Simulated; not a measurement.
# Cs2Cu2I6, PBE +U: a self-consistent calculation at fixed positions

Program: an electronic-structure code (development build), plane waves with its own PAW datasets. The cell is a known structure type with other elements put in, at an estimated volume. It was generated, and needn't be a real material.

## Input

Lengths are in Å, energies in eV and positions fractional. Keys for the starting density, mixing and convergence are left out.

```yaml
crystal:
  lattice:
    - [8.09608, 0.0, 0.0]
    - [-4.04804, 7.011414, 0.0]
    - [0.0, 0.0, 6.782475]
  atoms:
    - { symbol: Cs, position: [0.3333, 0.6667, 0.75] }
    - { symbol: Cs, position: [0.6666, 0.3333, 0.25] }
    - { symbol: Cu, position: [0.0, 0.0, 0.0] }
    - { symbol: Cu, position: [0.0, 0.0, 0.5] }
    - { symbol: I, position: [0.15948, 0.31895, 0.25] }
    - { symbol: I, position: [0.84053, 0.15948, 0.75] }
    - { symbol: I, position: [0.68105, 0.84053, 0.25] }
    - { symbol: I, position: [0.84052, 0.68105, 0.75] }
    - { symbol: I, position: [0.15947, 0.84052, 0.25] }
    - { symbol: I, position: [0.31895, 0.15947, 0.75] }
kpoints:
  mp_grid: { grid: [3, 3, 3], shift: [0.0, 0.0, 0.0] }
magnetization:
  spin_polarized: true
  magnetic_field: -50.93
scf:
  occupations: { method: fermi_dirac }
hamiltonian:
  pseudopotentials: { kind: paw }
  xc: pbe
  hubbard:
    projectors: all-electron-ortho-atomic
    sites: [{ species: Cu, l: d, u_eff: 1.99 }]
basis:
  ecutwfc: 420
```

## Result

- Free energy: -69675.3523 eV per cell, -6967.5352 eV per atom (its zero depends on the PAW datasets)
- Energy extrapolated to zero smearing: -69675.2200 eV per cell
- Valence electrons: 158
- k-points at the start of the run: 8
- Spin: collinear
- Total spin moment of the cell: about -0.1 μB

Electrons near each atom are the smooth valence density's integral over a sphere (radii in Å: Cs 1.40, Cu 1.40, I 1.40). The spheres may overlap, only waves up to 11 Å⁻¹ are summed, and the values aren't ionic charges. The spin moments are the program's own, from other spheres that don't overlap.

| Atom | Electrons | Spin moment, μB |
|---|---|---|
| Cs 1 | 6.68 | 0.00 |
| Cs 2 | 6.68 | 0.00 |
| Cu 3 | 18.27 | -0.01 |
| Cu 4 | 18.27 | -0.01 |
| I 5 | 15.06 | -0.01 |
| I 6 | 15.06 | -0.01 |
| I 7 | 15.06 | -0.01 |
| I 8 | 15.06 | -0.01 |
| I 9 | 15.06 | -0.01 |
| I 10 | 15.06 | -0.01 |

Long-wave Fourier components of the smooth valence density, as its integral over the cell times exp(-iG·r), in electrons:

| h k l | d, Å | Re | Im |
|---|---|---|---|
| 0 1 0 | 7.011 | 48.8 | 0.00 |
| 1 0 0 | 7.011 | 48.8 | 0.00 |
| 1 -1 0 | 7.011 | 48.8 | 0.00 |
| 0 1 1 | 4.875 | 11.5 | 0.00 |
| 0 1 -1 | 4.875 | -11.5 | 0.00 |
| 1 0 1 | 4.875 | -11.5 | 0.00 |
| 1 0 -1 | 4.875 | 11.5 | 0.00 |
| 1 -1 1 | 4.875 | 11.5 | 0.00 |
| 1 -1 -1 | 4.875 | -11.5 | 0.00 |
| 1 1 0 | 4.048 | 17.0 | 0.00 |
| 1 -2 0 | 4.048 | 17.0 | 0.00 |
| 2 -1 0 | 4.048 | 17.0 | 0.01 |
| 0 2 0 | 3.506 | -6.98 | 0.00 |
| 2 0 0 | 3.506 | -6.98 | 0.00 |

This state isn't known to be the ground state.
